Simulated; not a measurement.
# Os4Yb2, r2SCAN: a self-consistent calculation at fixed positions

Program: an electronic-structure code (development build), plane waves with its own PAW datasets. The cell is a known structure type with other elements put in, at an estimated volume. It was generated, and needn't be a real material.

## Input

Lengths are in Å, energies in eV and positions fractional. Keys for the starting density, mixing and convergence are left out.

```yaml
crystal:
  lattice:
    - [0.0, 3.64948346, 3.64948346]
    - [3.64948346, 0.0, 3.64948346]
    - [3.64948346, 3.64948346, 0.0]
  atoms:
    - { symbol: Os, position: [0.625, 0.625, 0.625], spin: 2.0 }
    - { symbol: Os, position: [0.125, 0.625, 0.625], spin: 2.0 }
    - { symbol: Os, position: [0.625, 0.625, 0.125], spin: 2.0 }
    - { symbol: Os, position: [0.625, 0.125, 0.625], spin: 2.0 }
    - { symbol: Yb, position: [0.0, 0.0, 0.0], spin: -1.0 }
    - { symbol: Yb, position: [0.25, 0.25, 0.25], spin: -1.0 }
kpoints:
  mp_grid: { grid: [4, 4, 4], shift: [0.0, 0.0, 0.0] }
magnetization:
  spin_polarized: true
scf:
  occupations: { method: cold, width: 0.016 }
  lower_state_search: "off"
hamiltonian:
  pseudopotentials: { kind: paw }
  xc: r2scan
basis:
  ecutwfc: 500
```

## Result

- Free energy: -73202.6815 eV per cell, -12200.4469 eV per atom (its zero depends on the PAW datasets)
- Energy extrapolated to zero smearing: -73202.6816 eV per cell
- Valence electrons: 112
- k-points at the start of the run: 8
- Spin: collinear
- Total spin moment of the cell: about -0.6 μB

Electrons near each atom are the smooth valence density's integral over a sphere (radii in Å: Os 1.40, Yb 1.40). The spheres may overlap, only waves up to 11 Å⁻¹ are summed, and the values aren't ionic charges. The spin moments are the program's own, from other spheres that don't overlap.

| Atom | Electrons | Spin moment, μB |
|---|---|---|
| Os 1 | 15.29 | -0.07 |
| Os 2 | 15.29 | -0.07 |
| Os 3 | 15.29 | -0.07 |
| Os 4 | 15.29 | -0.07 |
| Yb 5 | 22.33 | -0.15 |
| Yb 6 | 22.33 | -0.15 |

Long-wave Fourier components of the smooth valence density, as the integral over the cell of the density times exp(-iG·r), in electrons:

| h k l | d, Å | Re | Im |
|---|---|---|---|
| 0 0 1 | 4.214 | 2.62 | -2.62 |
| 0 1 0 | 4.214 | 2.62 | -2.62 |
| 1 0 0 | 4.214 | 2.62 | -2.62 |
| 1 1 1 | 4.214 | 2.62 | 2.62 |
| 0 1 -1 | 2.581 | 29.6 | 0.00 |
| 1 0 -1 | 2.581 | 29.6 | 0.00 |
| 1 1 2 | 2.581 | 29.6 | 0.00 |
| 1 -1 0 | 2.581 | 29.6 | 0.00 |
| 1 2 1 | 2.581 | 29.6 | 0.00 |
| 2 1 1 | 2.581 | 29.6 | 0.00 |
| 0 1 2 | 2.201 | 21.6 | 21.6 |
| 0 2 1 | 2.201 | 21.6 | 21.6 |
| 1 0 2 | 2.201 | 21.6 | 21.6 |
| 1 1 -1 | 2.201 | 21.6 | -21.6 |

This state isn't known to be the ground state.
